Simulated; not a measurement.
# PbCu6O8Ag, a composed functional: a self-consistent calculation at fixed positions

Program: an electronic-structure code (development build), plane waves with its own PAW datasets. The cell is a crystal's, with a point defect. It was generated, and needn't be a real material.

## Input

Lengths are in Å, energies in eV and positions fractional. Keys for the starting density, mixing and convergence are left out.

```yaml
crystal:
  lattice:
    - [-0.1589, 4.612983, 4.939227]
    - [4.336499, 0.013959, 4.766368]
    - [4.284251, 4.387877, 0.066206]
  atoms:
    - { symbol: Pb, position: [0.966812, 0.997617, 0.012418] }
    - { symbol: Cu, position: [0.487379, 0.002848, 0.004779] }
    - { symbol: Cu, position: [0.487, 0.026444, 0.467137] }
    - { symbol: Cu, position: [0.97987, 0.523039, 0.497583] }
    - { symbol: Cu, position: [0.008731, 0.508337, 0.97234] }
    - { symbol: Cu, position: [0.507273, 0.490679, 0.007386] }
    - { symbol: Cu, position: [0.982707, 0.009906, 0.502824] }
    - { symbol: O, position: [0.227896, 0.259432, 0.294022] }
    - { symbol: O, position: [0.755807, 0.76105, 0.730854] }
    - { symbol: O, position: [0.742114, 0.260523, 0.258732] }
    - { symbol: O, position: [0.213751, 0.762174, 0.21883] }
    - { symbol: O, position: [0.25605, 0.72897, 0.772868] }
    - { symbol: O, position: [0.771235, 0.245856, 0.778677] }
    - { symbol: O, position: [0.235571, 0.21185, 0.79071] }
    - { symbol: O, position: [0.788659, 0.703801, 0.215644] }
    - { symbol: Ag, position: [0.48441, 0.531415, 0.400904] }
kpoints:
  mp_grid: { grid: [4, 4, 4], shift: [0.5, 0.0, 0.5] }
magnetization:
  spin_polarized: false
scf:
  occupations: { method: cold, width: 0.2778 }
  lower_state_search: "off"
hamiltonian:
  pseudopotentials: { kind: paw }
  xc: { exchange: r2scan, correlation: pbe }
basis:
  ecutwfc: 500
```

## Result

- Free energy: -63838.6886 eV per cell, -3989.9180 eV per atom (its zero depends on the PAW datasets)
- Energy extrapolated to zero smearing: -63838.7042 eV per cell
- Valence electrons: 195
- k-points at the start of the run: 32
- Spin: not polarised

Electrons near each atom are the smooth valence density's integral over a sphere (radii in Å: Pb 1.40, Cu 1.40, O 0.95, Ag 1.40). The spheres may overlap, only waves up to 11 Å⁻¹ are summed, and the values aren't ionic charges.

| Atom | Electrons |
|---|---|
| Pb 1 | 12.36 |
| Cu 2 | 18.13 |
| Cu 3 | 18.24 |
| Cu 4 | 18.39 |
| Cu 5 | 18.45 |
| Cu 6 | 18.37 |
| Cu 7 | 18.14 |
| O 8 | 5.55 |
| O 9 | 5.54 |
| O 10 | 5.70 |
| O 11 | 5.69 |
| O 12 | 5.55 |
| O 13 | 5.70 |
| O 14 | 5.58 |
| O 15 | 5.62 |
| Ag 16 | 18.37 |

Long-wave Fourier components of the smooth valence density, as its integral over the cell times exp(-iG·r), in electrons:

| h k l | d, Å | Re | Im |
|---|---|---|---|
| 1 0 0 | 5.476 | -1.47 | 1.72 |
| 0 1 0 | 5.220 | -5.91 | 1.41 |
| 1 1 1 | 5.217 | -0.04 | -7.45 |
| 0 0 1 | 5.126 | 0.57 | -12.0 |
| 1 1 0 | 4.814 | -7.21 | 3.01 |
| 1 0 1 | 4.485 | -11.3 | 12.8 |
| 0 1 1 | 4.385 | -9.35 | 5.77 |
| 2 1 1 | 3.368 | -10.0 | 7.76 |
| 1 0 -1 | 3.277 | -10.6 | -13.9 |
| 1 -1 0 | 3.212 | -9.03 | -5.12 |
| 1 2 1 | 3.208 | -8.88 | 2.12 |
| 0 1 -1 | 3.202 | -11.2 | -4.14 |
| 1 1 2 | 3.065 | -15.1 | 3.72 |
| 2 1 0 | 2.932 | -7.23 | 8.34 |

This state isn't known to be the ground state.
